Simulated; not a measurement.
# C4SnCl6, PBE: a self-consistent calculation at fixed positions

Program: an electronic-structure code (development build), plane waves with its own PAW datasets. The system is an isolated atom, molecule or cluster in a periodic box.

## Input

Lengths are in Å, energies in eV and positions fractional. Keys for the starting density, mixing and convergence are left out.

```yaml
crystal:
  lattice:
    - [14.72966, 0.0, 0.0]
    - [0.0, 15.189114, 0.0]
    - [0.0, 0.0, 15.31966]
  atoms:
    - { symbol: C, position: [0.610456043, 0.589314163, 0.513205824] }
    - { symbol: C, position: [0.53059865, 0.521943856, 0.50368029] }
    - { symbol: C, position: [0.528055141, 0.457930582, 0.43359685] }
    - { symbol: C, position: [0.527181504, 0.395993009, 0.376307767] }
    - { symbol: Sn, position: [0.434840299, 0.523596605, 0.582945186] }
    - { symbol: Cl, position: [0.6884767, 0.570183752, 0.423618008] }
    - { symbol: Cl, position: [0.571582094, 0.697899928, 0.501702714] }
    - { symbol: Cl, position: [0.670621458, 0.571708976, 0.616189272] }
    - { symbol: Cl, position: [0.50758517, 0.302100072, 0.299525738] }
    - { symbol: Cl, position: [0.435625486, 0.628510369, 0.700474262] }
    - { symbol: Cl, position: [0.3115233, 0.412725094, 0.567901991] }
kpoints:
  mp_grid: { grid: [1, 1, 1], shift: [0.0, 0.0, 0.0] }
magnetization:
  spin_polarized: false
scf:
  occupations: { method: fermi_dirac, width: 0.0878 }
  lower_state_search: "off"
hamiltonian:
  pseudopotentials: { kind: paw }
  xc: pbe
basis:
  ecutwfc: 420
```

## Result

- Free energy: -13501.1894 eV per cell, -1227.3809 eV per atom (its zero depends on the PAW datasets)
- Energy extrapolated to zero smearing: -13501.1801 eV per cell
- Valence electrons: 72
- k-points at the start of the run: 1
- Spin: not polarised

Electrons near each atom are the smooth valence density's integral over a sphere (radii in Å: C 1.06, Sn 1.40, Cl 1.28). The spheres may overlap, only waves up to 11 Å⁻¹ are summed, and the values aren't ionic charges.

| Atom | Electrons |
|---|---|
| C 1 | 4.14 |
| C 2 | 4.37 |
| C 3 | 4.39 |
| C 4 | 4.05 |
| Sn 5 | 12.45 |
| Cl 6 | 6.29 |
| Cl 7 | 6.36 |
| Cl 8 | 6.27 |
| Cl 9 | 6.12 |
| Cl 10 | 6.13 |
| Cl 11 | 6.09 |

Long-wave Fourier components of the smooth valence density, as its integral over the cell times exp(-iG·r), in electrons:

| h k l | d, Å | Re | Im |
|---|---|---|---|
| 0 0 1 | 15.320 | -54.2 | 7.12 |
| 0 1 0 | 15.189 | -54.6 | 8.44 |
| 1 0 0 | 14.730 | -54.4 | 5.80 |
| 0 1 1 | 10.786 | 29.9 | -18.0 |
| 0 1 -1 | 10.786 | 55.9 | 0.16 |
| 1 0 1 | 10.618 | 47.2 | -9.79 |
| 1 0 -1 | 10.618 | 32.5 | -2.37 |
| 1 1 0 | 10.574 | 31.2 | -9.02 |
| 1 -1 0 | 10.574 | 49.1 | 1.99 |
| 1 1 1 | 8.702 | -14.9 | 16.0 |
| 1 1 -1 | 8.702 | -28.6 | 4.54 |
| 1 -1 1 | 8.702 | -58.8 | 3.48 |
| 1 -1 -1 | 8.702 | -21.6 | -9.58 |
| 0 0 2 | 7.660 | 20.5 | -11.1 |

This state isn't known to be the ground state.
